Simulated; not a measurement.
# Pd3Tl3Y3, HSE06: a self-consistent calculation at fixed positions

Program: an electronic-structure code (development build), plane waves with its own PAW datasets. The cell is strained, with displaced atoms. It was generated, and needn't be a real material.

## Input

Lengths are in Å, energies in eV and positions fractional. Keys for the starting density, mixing and convergence are left out.

```yaml
crystal:
  lattice:
    - [3.755906, 6.484988, -0.021472]
    - [-4.025496, 6.640635, 0.009138]
    - [-0.014819, -0.003447, 3.669191]
  atoms:
    - { symbol: Pd, position: [0.998806, 0.00694, 0.486628] }
    - { symbol: Tl, position: [0.243596, 0.762401, 0.007942] }
    - { symbol: Tl, position: [0.753238, 0.995882, 0.005339] }
    - { symbol: Tl, position: [0.00251, 0.249208, 0.983119] }
    - { symbol: Pd, position: [0.340852, 0.331124, 0.00355] }
    - { symbol: Pd, position: [0.67326, 0.675659, 0.053895] }
    - { symbol: "Y", position: [0.582035, 0.434708, 0.514534] }
    - { symbol: "Y", position: [0.414759, 0.003, 0.512948] }
    - { symbol: "Y", position: [0.989746, 0.581346, 0.511076] }
kpoints:
  mp_grid: { grid: [2, 2, 3], shift: [0, 0, 0] }
magnetization:
  spin_polarized: false
scf:
  occupations: { method: fermi_dirac, width: 0.1031 }
hamiltonian:
  pseudopotentials: { kind: paw }
  xc: hse06
basis:
  ecutwfc: 420
```

## Result

The hybrid ran on the mesh above. Its free energy and density were then corrected to a 3×3×5 mesh, by adding the change that a PBE run showed between the two meshes.

- Free energy: -66828.3390 eV per cell, -7425.3710 eV per atom (its zero depends on the PAW datasets)
- Valence electrons: 126
- k-points at the start of the run: 8
- Spin: not polarised

Electrons near each atom are the smooth valence density's integral over a sphere (radii in Å: Pd 1.40, Tl 1.40, Y 1.40). The spheres may overlap, only waves up to 11 Å⁻¹ are summed, and the values aren't ionic charges.

| Atom | Electrons |
|---|---|
| Pd 1 | 17.68 |
| Tl 2 | 11.53 |
| Tl 3 | 11.55 |
| Tl 4 | 11.56 |
| Pd 5 | 17.42 |
| Pd 6 | 17.52 |
| Y 7 | 8.83 |
| Y 8 | 8.86 |
| Y 9 | 8.87 |

Long-wave Fourier components of the smooth valence density, as its integral over the cell times exp(-iG·r), in electrons:

| h k l | d, Å | Re | Im |
|---|---|---|---|
| 0 1 0 | 6.811 | 5.99 | 0.52 |
| 1 0 0 | 6.573 | 5.17 | 1.10 |
| 1 1 0 | 6.559 | 3.06 | -1.40 |
| 1 -1 0 | 3.888 | 26.0 | 3.99 |
| 1 2 0 | 3.879 | 24.7 | 3.31 |
| 2 1 0 | 3.747 | 23.7 | -8.47 |
| 0 0 1 | 3.669 | 18.7 | -4.17 |
| 0 2 0 | 3.406 | 3.76 | 0.08 |
| 2 0 0 | 3.287 | 3.94 | 1.62 |
| 2 2 0 | 3.279 | 5.98 | -0.68 |
| 0 1 1 | 3.238 | -6.58 | 0.25 |
| 0 1 -1 | 3.222 | -15.8 | -0.38 |
| 1 0 -1 | 3.215 | -15.8 | -1.88 |
| 1 1 -1 | 3.205 | -11.2 | 1.71 |

This state isn't known to be the ground state.
